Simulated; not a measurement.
# Nb2Al2B2, r2SCAN0: a self-consistent calculation at fixed positions

Program: an electronic-structure code (development build), plane waves with its own PAW datasets. The cell is a known structure type with other elements put in, at an estimated volume. It was generated, and needn't be a real material.

## Input

Lengths are in Å, energies in eV and positions fractional. Keys for the starting density, mixing and convergence are left out.

```yaml
crystal:
  lattice:
    - [3.20988508, 0.0, 0.0]
    - [1.60494304, -6.98524071, 0.0]
    - [0.0, 0.0, -3.10451816]
  atoms:
    - { symbol: Nb, position: [0.41052, 0.17896, 0.75], spin: 1.0 }
    - { symbol: Nb, position: [0.58948, 0.82104, 0.25], spin: 1.0 }
    - { symbol: Al, position: [0.19849, 0.60302, 0.75], spin: 0.0 }
    - { symbol: Al, position: [0.80151, 0.39698, 0.25], spin: 0.0 }
    - { symbol: B, position: [0.9662, 0.0676, 0.25], spin: 0.0 }
    - { symbol: B, position: [0.0338, 0.9324, 0.75], spin: 0.0 }
kpoints:
  mp_grid: { grid: [4, 2, 4], shift: [0, 0, 0] }
magnetization:
  spin_polarized: true
scf:
  occupations: { method: fermi_dirac }
hamiltonian:
  pseudopotentials: { kind: paw }
  xc: r2scan0
basis:
  ecutwfc: 500
```

## Result

The hybrid ran on the mesh above. Its free energy and density were then corrected to a 6×3×6 mesh, by adding the change that an r2SCAN run showed between the two meshes.

- Free energy: -10522.3931 eV per cell, -1753.7322 eV per atom (its zero depends on the PAW datasets)
- Valence electrons: 38
- k-points at the start of the run: 18
- Spin: collinear, with every site's spin moment under 0.01 μB

Electrons near each atom are the smooth valence density's integral over a sphere (radii in Å: Nb 1.40, Al 1.40, B 1.15). The spheres may overlap, only waves up to 11 Å⁻¹ are summed, and the values aren't ionic charges.

| Atom | Electrons |
|---|---|
| Nb 1 | 11.80 |
| Nb 2 | 11.80 |
| Al 3 | 2.59 |
| Al 4 | 2.59 |
| B 5 | 3.37 |
| B 6 | 3.37 |

Long-wave Fourier components of the smooth valence density, as its integral over the cell times exp(-iG·r), in electrons:

| h k l | d, Å | Re | Im |
|---|---|---|---|
| 0 1 0 | 6.985 | 10.9 | 0.00 |
| 0 2 0 | 3.493 | -7.22 | 0.00 |
| 1 0 0 | 3.128 | -8.78 | 0.00 |
| 1 1 0 | 3.128 | -8.78 | 0.00 |
| 0 1 1 | 2.837 | 9.90 | 0.00 |
| 0 1 -1 | 2.837 | -9.90 | 0.00 |
| 1 2 0 | 2.643 | 2.74 | 0.00 |
| 1 -1 0 | 2.643 | 2.74 | 0.00 |
| 0 3 0 | 2.328 | -8.77 | 0.00 |
| 0 2 1 | 2.320 | 6.13 | 0.00 |
| 0 2 -1 | 2.320 | -6.13 | 0.00 |
| 1 0 1 | 2.204 | 4.84 | 0.00 |
| 1 0 -1 | 2.204 | -4.84 | 0.00 |
| 1 1 1 | 2.204 | -4.84 | 0.00 |

This state isn't known to be the ground state.
